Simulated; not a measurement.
# B10Ag5CoO2Au2, PBE +U: a self-consistent calculation at fixed positions

Program: an electronic-structure code (development build), plane waves with its own PAW datasets. The cell is a stack of two films. It was generated, and needn't be a real material.

## Input

Lengths are in Å, energies in eV and positions fractional. Keys for the starting density, mixing and convergence are left out.

```yaml
crystal:
  lattice:
    - [3.378516, -0.017437, -0.020648]
    - [-1.704359, 3.000942, 0.012678]
    - [-0.124753, 0.016424, 20.400472]
  atoms:
    - { symbol: B, position: [0.299484, 0.216387, 0.093022] }
    - { symbol: B, position: [0.336086, 0.204934, 0.215151] }
    - { symbol: B, position: [0.346617, 0.223294, 0.353657] }
    - { symbol: B, position: [0.318897, 0.229664, 0.473763] }
    - { symbol: B, position: [0.307322, 0.199599, 0.605948] }
    - { symbol: B, position: [0.704317, 0.868811, 0.096141] }
    - { symbol: B, position: [0.658362, 0.898369, 0.220843] }
    - { symbol: B, position: [0.662176, 0.842656, 0.351791] }
    - { symbol: B, position: [0.679593, 0.894852, 0.472116] }
    - { symbol: B, position: [0.682873, 0.896904, 0.603226] }
    - { symbol: Ag, position: [0.947081, 0.520384, 0.030811] }
    - { symbol: Ag, position: [0.00438, 0.495932, 0.163158] }
    - { symbol: Ag, position: [0.026782, 0.535364, 0.292968] }
    - { symbol: Ag, position: [0.939333, 0.497531, 0.407501] }
    - { symbol: Ag, position: [0.060967, 0.575435, 0.540725] }
    - { symbol: Co, position: [0.609138, 0.304887, 0.935022] }
    - { symbol: O, position: [0.916358, 0.98902, 0.675257] }
    - { symbol: O, position: [0.305893, 0.647092, 0.866686] }
    - { symbol: Au, position: [0.956606, 0.967468, 0.753204] }
    - { symbol: Au, position: [0.278662, 0.633722, 0.789677] }
kpoints:
  mp_grid: { grid: [6, 6, 1], shift: [0.5, 0.0, 0.5] }
magnetization:
  spin_polarized: false
scf:
  occupations: { method: fermi_dirac }
  lower_state_search: "off"
hamiltonian:
  pseudopotentials: { kind: paw }
  xc: pbe
  hubbard:
    projectors: all-electron-ortho-atomic
    sites:
      - { species: Co, l: d, u_eff: 3.91 }
      - { species: O, l: p, u_eff: 5.47 }
basis:
  ecutwfc: 420
```

## Result

- Free energy: -72018.4678 eV per cell, -3600.9234 eV per atom (its zero depends on the PAW datasets)
- Energy extrapolated to zero smearing: -72018.3728 eV per cell
- Valence electrons: 192
- k-points at the start of the run: 18
- Spin: not polarised

Electrons near each atom are the smooth valence density's integral over a sphere (radii in Å: B 1.15, Ag 1.40, Co 1.39, O 0.95, Au 1.40). The spheres may overlap, only waves up to 11 Å⁻¹ are summed, and the values aren't ionic charges.

| Atom | Electrons |
|---|---|
| B 1 | 3.01 |
| B 2 | 3.04 |
| B 3 | 3.18 |
| B 4 | 2.98 |
| B 5 | 2.84 |
| B 6 | 2.99 |
| B 7 | 3.03 |
| B 8 | 3.14 |
| B 9 | 2.97 |
| B 10 | 3.12 |
| Ag 11 | 18.52 |
| Ag 12 | 18.92 |
| Ag 13 | 18.82 |
| Ag 14 | 19.09 |
| Ag 15 | 18.67 |
| Co 16 | 16.19 |
| O 17 | 6.23 |
| O 18 | 6.14 |
| Au 19 | 20.67 |
| Au 20 | 20.74 |

Eigenvalues of the Hubbard occupation matrices (for one spin):

- Co 16 3d: 0.11 0.89 0.96 0.98 0.98
- O 17 2p: 0.71 0.85 0.94
- O 18 2p: 0.73 0.91 0.94

Long-wave Fourier components of the smooth valence density, as its integral over the cell times exp(-iG·r), in electrons:

| h k l | d, Å | Re | Im |
|---|---|---|---|
| 0 0 1 | 20.399 | 3.12 | -1.14 |
| 0 0 2 | 10.200 | -8.68 | 11.1 |
| 0 0 3 | 6.800 | -7.64 | -16.3 |
| 0 0 4 | 5.100 | 19.3 | -11.5 |
| 0 0 5 | 4.080 | 13.6 | 30.1 |
| 0 0 6 | 3.400 | -13.0 | 2.66 |
| 0 1 0 | 2.992 | -53.5 | 10.6 |
| 0 1 1 | 2.961 | -13.5 | 20.1 |
| 0 1 -1 | 2.960 | 3.16 | -41.1 |
| 1 -1 0 | 2.955 | -51.2 | -5.34 |
| 1 0 0 | 2.929 | 55.2 | -0.56 |
| 1 -1 -1 | 2.929 | 9.19 | -37.5 |
| 1 -1 1 | 2.920 | -14.4 | 22.0 |
| 0 0 7 | 2.914 | 3.35 | -9.94 |

This state isn't known to be the ground state.
